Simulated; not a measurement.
# Na2I2O6Cl, a composed functional: a self-consistent calculation at fixed positions

Program: an electronic-structure code (development build), plane waves with its own PAW datasets. The cell is a crystal's, with a point defect. It was generated, and needn't be a real material.

## Input

Lengths are in Å, energies in eV and positions fractional. Keys for the starting density, mixing and convergence are left out.

```yaml
crystal:
  lattice:
    - [4.928633, 0.069712, 0.031708]
    - [-1.675104, 5.863442, -0.050879]
    - [0.044601, -0.094938, 7.731114]
  atoms:
    - { symbol: Na, position: [0.911906, 0.01334, 0.799982] }
    - { symbol: Na, position: [0.939027, 0.027361, 0.304035] }
    - { symbol: I, position: [0.58052, 0.305207, 0.043825] }
    - { symbol: I, position: [0.655057, 0.407786, 0.547789] }
    - { symbol: O, position: [0.962383, 0.269422, 0.046504] }
    - { symbol: O, position: [0.937848, 0.239375, 0.568326] }
    - { symbol: O, position: [0.740556, 0.607757, 0.369751] }
    - { symbol: O, position: [0.429425, 0.102123, 0.86011] }
    - { symbol: O, position: [0.46129, 0.105553, 0.243193] }
    - { symbol: O, position: [0.748017, 0.600846, 0.748263] }
    - { symbol: Cl, position: [0.277514, 0.635622, 0.193061] }
kpoints:
  mp_grid: { grid: [4, 3, 3], shift: [0.0, 0.5, 0.5] }
magnetization:
  spin_polarized: false
scf:
  occupations: { method: fermi_dirac, width: 0.1124 }
  lower_state_search: "off"
hamiltonian:
  pseudopotentials: { kind: paw }
  xc:
    exchange: { pbe: { weight: 1.0, kappa: 0.608, mu: 0.2043 } }
    correlation: lda
basis:
  ecutwfc: 420
```

## Result

- Free energy: -22622.8897 eV per cell, -2056.6263 eV per atom (its zero depends on the PAW datasets)
- Energy extrapolated to zero smearing: -22622.7887 eV per cell
- Valence electrons: 95
- k-points at the start of the run: 19
- Spin: not polarised

Electrons near each atom are the smooth valence density's integral over a sphere (radii in Å: Na 1.40, I 1.40, O 0.95, Cl 1.28). The spheres may overlap, only waves up to 11 Å⁻¹ are summed, and the values aren't ionic charges.

| Atom | Electrons |
|---|---|
| Na 1 | 8.30 |
| Na 2 | 8.24 |
| I 3 | 15.32 |
| I 4 | 15.54 |
| O 5 | 5.59 |
| O 6 | 5.62 |
| O 7 | 5.66 |
| O 8 | 5.62 |
| O 9 | 5.56 |
| O 10 | 5.61 |
| Cl 11 | 6.03 |

Long-wave Fourier components of the smooth valence density, as its integral over the cell times exp(-iG·r), in electrons:

| h k l | d, Å | Re | Im |
|---|---|---|---|
| 0 0 1 | 7.730 | 2.32 | -4.47 |
| 0 1 0 | 5.886 | -4.94 | -29.8 |
| 1 0 0 | 4.758 | -6.25 | 29.2 |
| 0 1 -1 | 4.727 | 8.63 | -7.54 |
| 0 1 1 | 4.640 | 10.6 | -8.47 |
| 1 -1 0 | 4.287 | 4.86 | -19.2 |
| 1 0 1 | 4.064 | -15.2 | -7.78 |
| 1 0 -1 | 4.040 | 1.46 | -14.3 |
| 0 0 2 | 3.865 | 0.66 | -3.98 |
| 1 -1 1 | 3.781 | -4.28 | 5.71 |
| 1 -1 -1 | 3.718 | -10.6 | -3.54 |
| 1 1 0 | 3.303 | 22.3 | -4.23 |
| 0 1 -2 | 3.260 | -7.86 | -37.1 |
| 0 1 2 | 3.202 | -31.4 | -3.74 |

This state isn't known to be the ground state.
